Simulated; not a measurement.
# Li2Co2F8, PBE: a self-consistent calculation at fixed positions

Program: an electronic-structure code (development build), plane waves with its own PAW datasets. The cell is strained, with displaced atoms. It was generated, and needn't be a real material.

## Input

Lengths are in Å, energies in eV and positions fractional. Keys for the starting density, mixing and convergence are left out.

```yaml
crystal:
  lattice:
    - [5.22321, 0.09685, 0.054908]
    - [0.082904, 4.57652, 0.011008]
    - [-2.123891, -0.028368, 4.873679]
  atoms:
    - { symbol: Li, position: [0.502424, 0.490764, 0.995598] }
    - { symbol: Li, position: [0.491369, 0.000171, 0.496346] }
    - { symbol: Co, position: [0.996616, 0.015645, 0.001364] }
    - { symbol: Co, position: [0.006242, 0.495166, 0.504146] }
    - { symbol: F, position: [0.855965, 0.780939, 0.668326] }
    - { symbol: F, position: [0.156384, 0.283494, 0.836573] }
    - { symbol: F, position: [0.139584, 0.203161, 0.317362] }
    - { symbol: F, position: [0.850148, 0.688124, 0.170167] }
    - { symbol: F, position: [0.325567, 0.692117, 0.622645] }
    - { symbol: F, position: [0.662385, 0.195839, 0.884707] }
    - { symbol: F, position: [0.682222, 0.306749, 0.385725] }
    - { symbol: F, position: [0.326883, 0.815902, 0.131397] }
kpoints:
  mp_grid: { grid: [4, 4, 4], shift: [0.5, 0.0, 0.0] }
magnetization:
  spin_polarized: false
scf:
  occupations: { method: fermi_dirac }
  lower_state_search: "off"
hamiltonian:
  pseudopotentials: { kind: paw }
  xc: pbe
basis:
  ecutwfc: 420
```

## Result

- Free energy: -17131.7805 eV per cell, -1427.6484 eV per atom (its zero depends on the PAW datasets)
- Energy extrapolated to zero smearing: -17131.7212 eV per cell
- Valence electrons: 96
- k-points at the start of the run: 32
- Spin: not polarised

Electrons near each atom are the smooth valence density's integral over a sphere (radii in Å: Li 1.40, Co 1.39, F 0.96). The spheres may overlap, only waves up to 11 Å⁻¹ are summed, and the values aren't ionic charges.

| Atom | Electrons |
|---|---|
| Li 1 | 4.06 |
| Li 2 | 3.73 |
| Co 3 | 17.92 |
| Co 4 | 17.95 |
| F 5 | 6.71 |
| F 6 | 6.72 |
| F 7 | 6.76 |
| F 8 | 6.70 |
| F 9 | 6.74 |
| F 10 | 6.76 |
| F 11 | 6.73 |
| F 12 | 6.73 |

Long-wave Fourier components of the smooth valence density, as its integral over the cell times exp(-iG·r), in electrons:

| h k l | d, Å | Re | Im |
|---|---|---|---|
| 0 0 1 | 4.896 | 0.35 | -0.35 |
| 1 0 0 | 4.808 | 27.9 | -0.45 |
| 0 1 0 | 4.574 | -0.54 | -2.31 |
| 1 0 -1 | 4.391 | -0.65 | 0.86 |
| 1 1 0 | 3.374 | 1.05 | -2.37 |
| 0 1 1 | 3.349 | 24.8 | -2.92 |
| 0 1 -1 | 3.335 | 25.3 | -1.39 |
| 1 -1 0 | 3.257 | -2.13 | 0.44 |
| 1 1 -1 | 3.214 | 34.2 | -0.64 |
| 1 -1 -1 | 3.123 | 33.2 | -0.46 |
| 1 0 1 | 2.910 | -0.13 | -0.33 |
| 1 0 -2 | 2.636 | 16.9 | 2.68 |
| 2 0 -1 | 2.595 | 0.11 | -0.43 |
| 1 1 1 | 2.482 | 11.8 | -1.28 |

This state isn't known to be the ground state.
